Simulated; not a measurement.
# SrAs2Cu4, PBE: a self-consistent calculation at fixed positions

Program: an electronic-structure code (development build), plane waves with its own PAW datasets. The cell is a slab in vacuum. It was generated, and needn't be a real material.

## Input

Lengths are in Å, energies in eV and positions fractional. Keys for the starting density, mixing and convergence are left out.

```yaml
crystal:
  lattice:
    - [4.149, 0.0, 0.0]
    - [2.214506, -3.646439, 0.0]
    - [0.0, 0.0, 24.06728719]
  atoms:
    - { symbol: Sr, position: [0.899361, 0.816477, 0.45304427] }
    - { symbol: As, position: [0.205186, 0.211147, 0.37303133] }
    - { symbol: As, position: [0.634812, 0.434206, 0.53999724] }
    - { symbol: Cu, position: [0.013117, 0.697566, 0.59248999] }
    - { symbol: Cu, position: [0.674563, 0.362271, 0.64410249] }
    - { symbol: Cu, position: [0.331703, 0.075596, 0.55766547] }
    - { symbol: Cu, position: [0.559747, 0.532144, 0.35589751] }
kpoints:
  mp_grid: { grid: [5, 5, 1], shift: [0.5, 0.0, 0.0] }
magnetization:
  spin_polarized: false
scf:
  occupations: { method: fermi_dirac }
hamiltonian:
  pseudopotentials: { kind: paw }
  xc: pbe
basis:
  ecutwfc: 420
```

## Result

- Free energy: -39756.6331 eV per cell, -5679.5190 eV per atom (its zero depends on the PAW datasets)
- Energy extrapolated to zero smearing: -39756.5560 eV per cell
- Valence electrons: 116
- k-points at the start of the run: 13
- Spin: not polarised

Electrons near each atom are the smooth valence density's integral over a sphere (radii in Å: Sr 1.40, As 1.40, Cu 1.40). The spheres may overlap, only waves up to 11 Å⁻¹ are summed, and the values aren't ionic charges.

| Atom | Electrons |
|---|---|
| Sr 1 | 8.11 |
| As 2 | 14.15 |
| As 3 | 14.27 |
| Cu 4 | 18.52 |
| Cu 5 | 18.15 |
| Cu 6 | 18.71 |
| Cu 7 | 18.45 |

Long-wave Fourier components of the smooth valence density, as its integral over the cell times exp(-iG·r), in electrons:

| h k l | d, Å | Re | Im |
|---|---|---|---|
| 0 0 1 | 24.067 | -91.0 | 7.24 |
| 0 0 2 | 12.034 | 32.7 | -16.7 |
| 0 0 3 | 8.022 | 22.4 | 27.4 |
| 0 0 4 | 6.017 | -44.4 | -35.0 |
| 0 0 5 | 4.814 | 30.7 | 34.8 |
| 0 0 6 | 4.011 | -2.80 | -25.3 |
| 1 1 0 | 3.665 | 10.6 | -10.4 |
| 0 1 0 | 3.646 | -21.8 | -11.4 |
| 1 1 1 | 3.623 | -14.4 | 10.9 |
| 1 1 -1 | 3.623 | 6.55 | 1.33 |
| 0 1 1 | 3.605 | 13.7 | 7.89 |
| 0 1 -1 | 3.605 | 11.8 | 5.76 |
| 1 0 0 | 3.546 | -13.4 | 5.50 |
| 1 0 1 | 3.508 | -1.42 | 4.25 |

This state isn't known to be the ground state.
